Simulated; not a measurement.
# HCl, PBE: a self-consistent calculation at fixed positions

Program: an electronic-structure code (development build), plane waves with its own PAW datasets. The system is an isolated atom, molecule or cluster in a periodic box.

## Input

Lengths are in Å, energies in eV and positions fractional. Keys for the starting density, mixing and convergence are left out.

```yaml
crystal:
  lattice:
    - [6.545169, 0.0, 0.0]
    - [0.0, 9.590468, 0.0]
    - [0.0, 0.0, 7.496429]
  atoms:
    - { symbol: H, position: [0.286708, 0.516039, 0.285864] }
    - { symbol: Cl, position: [0.40589, 0.615093, 0.403463] }
kpoints:
  mp_grid: { grid: [1, 1, 1], shift: [0.0, 0.0, 0.0] }
magnetization:
  spin_polarized: false
scf:
  occupations: { method: fermi_dirac }
  lower_state_search: "off"
hamiltonian:
  pseudopotentials: { kind: paw }
  xc: pbe
basis:
  ecutwfc: 420
```

## Result

- Free energy: -1095.7077 eV per cell, -547.8538 eV per atom (its zero depends on the PAW datasets)
- Energy extrapolated to zero smearing: -1095.7077 eV per cell
- Valence electrons: 8
- k-points at the start of the run: 1
- Spin: not polarised

Electrons near each atom are the smooth valence density's integral over a sphere (radii in Å: H 0.66, Cl 1.28). The spheres may overlap, only waves up to 11 Å⁻¹ are summed, and the values aren't ionic charges.

| Atom | Electrons |
|---|---|
| H 1 | 0.55 |
| Cl 2 | 6.14 |

Long-wave Fourier components of the smooth valence density, as its integral over the cell times exp(-iG·r), in electrons:

| h k l | d, Å | Re | Im |
|---|---|---|---|
| 0 1 0 | 9.591 | -5.79 | 4.50 |
| 0 0 1 | 7.496 | -5.40 | -4.38 |
| 1 0 0 | 6.545 | -5.26 | -4.14 |
| 0 1 1 | 5.906 | 6.21 | 0.03 |
| 0 1 -1 | 5.906 | 1.49 | -6.41 |
| 1 1 0 | 5.406 | 5.98 | -0.05 |
| 1 -1 0 | 5.406 | 1.52 | 6.15 |
| 1 0 1 | 4.930 | 1.36 | 5.48 |
| 1 0 -1 | 4.930 | 6.06 | -0.09 |
| 0 2 0 | 4.795 | 1.37 | -5.50 |
| 1 1 1 | 4.385 | -4.06 | -2.84 |
| 1 1 -1 | 4.385 | -4.37 | 3.45 |
| 1 -1 1 | 4.385 | 2.35 | -4.97 |
| 1 -1 -1 | 4.385 | -4.47 | -3.32 |

This state isn't known to be the ground state.
